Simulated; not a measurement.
# S6P2Au2, a composed functional: a self-consistent calculation at fixed positions

Program: an electronic-structure code (development build), plane waves with its own PAW datasets. The cell is a known structure type with other elements put in, then strained and with its atoms displaced. It was generated, and needn't be a real material.

## Input

Lengths are in Å, energies in eV and positions fractional. Keys for the starting density, mixing and convergence are left out.

```yaml
crystal:
  lattice:
    - [5.795107, 3.542732, -0.225945]
    - [5.8117, -3.569312, -0.194594]
    - [1.835723, -3.53561, -5.625424]
  atoms:
    - { symbol: S, position: [0.193237, 0.134438, 0.042158] }
    - { symbol: S, position: [0.815045, 0.873431, 0.947624] }
    - { symbol: P, position: [0.346482, 0.933135, 0.424337] }
    - { symbol: P, position: [0.644551, 0.05851, 0.609355] }
    - { symbol: S, position: [0.283191, 0.218015, 0.505828] }
    - { symbol: S, position: [0.714789, 0.777895, 0.496207] }
    - { symbol: S, position: [0.285921, 0.657891, 0.622437] }
    - { symbol: S, position: [0.707437, 0.346372, 0.345544] }
    - { symbol: Au, position: [0.280107, 0.724827, 0.997062] }
    - { symbol: Au, position: [0.730282, 0.273233, 0.991822] }
kpoints:
  mp_grid: { grid: [2, 2, 2], shift: [0, 0, 0] }
magnetization:
  spin_polarized: false
scf:
  occupations: { method: fermi_dirac }
hamiltonian:
  pseudopotentials: { kind: paw }
  xc:
    exchange: hjs_pbesol
    correlation: pbesol
    exx: { coeff: 0.348, omega: 0.151 }
basis:
  ecutwfc: 420
```

## Result

The hybrid ran on the mesh above. Its free energy and density were then corrected to a 3×4×3 mesh, by adding the change that a PBEsol run showed between the two meshes.

- Free energy: -32974.1873 eV per cell, -3297.4187 eV per atom (its zero depends on the PAW datasets)
- Valence electrons: 84
- k-points at the start of the run: 8
- Spin: not polarised

Electrons near each atom are the smooth valence density's integral over a sphere (radii in Å: S 1.32, P 1.39, Au 1.40). The spheres may overlap, only waves up to 11 Å⁻¹ are summed, and the values aren't ionic charges.

| Atom | Electrons |
|---|---|
| S 1 | 5.22 |
| S 2 | 5.42 |
| P 3 | 5.36 |
| P 4 | 5.24 |
| S 5 | 5.44 |
| S 6 | 5.32 |
| S 7 | 5.53 |
| S 8 | 5.31 |
| Au 9 | 17.61 |
| Au 10 | 17.62 |

Long-wave Fourier components of the smooth valence density, as its integral over the cell times exp(-iG·r), in electrons:

| h k l | d, Å | Re | Im |
|---|---|---|---|
| 1 0 0 | 5.721 | -10.2 | -0.09 |
| 0 1 1 | 5.714 | -8.38 | -0.16 |
| 0 0 1 | 5.571 | 20.5 | 1.46 |
| 1 1 0 | 5.456 | 26.5 | -0.93 |
| 0 1 0 | 4.912 | 3.94 | 0.07 |
| 1 0 -1 | 4.864 | 3.58 | 1.09 |
| 1 1 1 | 4.807 | 24.2 | -0.24 |
| 1 -1 -1 | 3.556 | -14.1 | 1.71 |
| 1 0 1 | 3.465 | 3.40 | 0.67 |
| 0 1 2 | 3.445 | 4.37 | 0.82 |
| 1 2 1 | 3.406 | -11.1 | 0.25 |
| 2 1 0 | 3.393 | -10.8 | 0.50 |
| 1 1 -1 | 3.364 | 31.3 | -0.63 |
| 1 -1 0 | 3.010 | -19.3 | 0.78 |

This state isn't known to be the ground state.
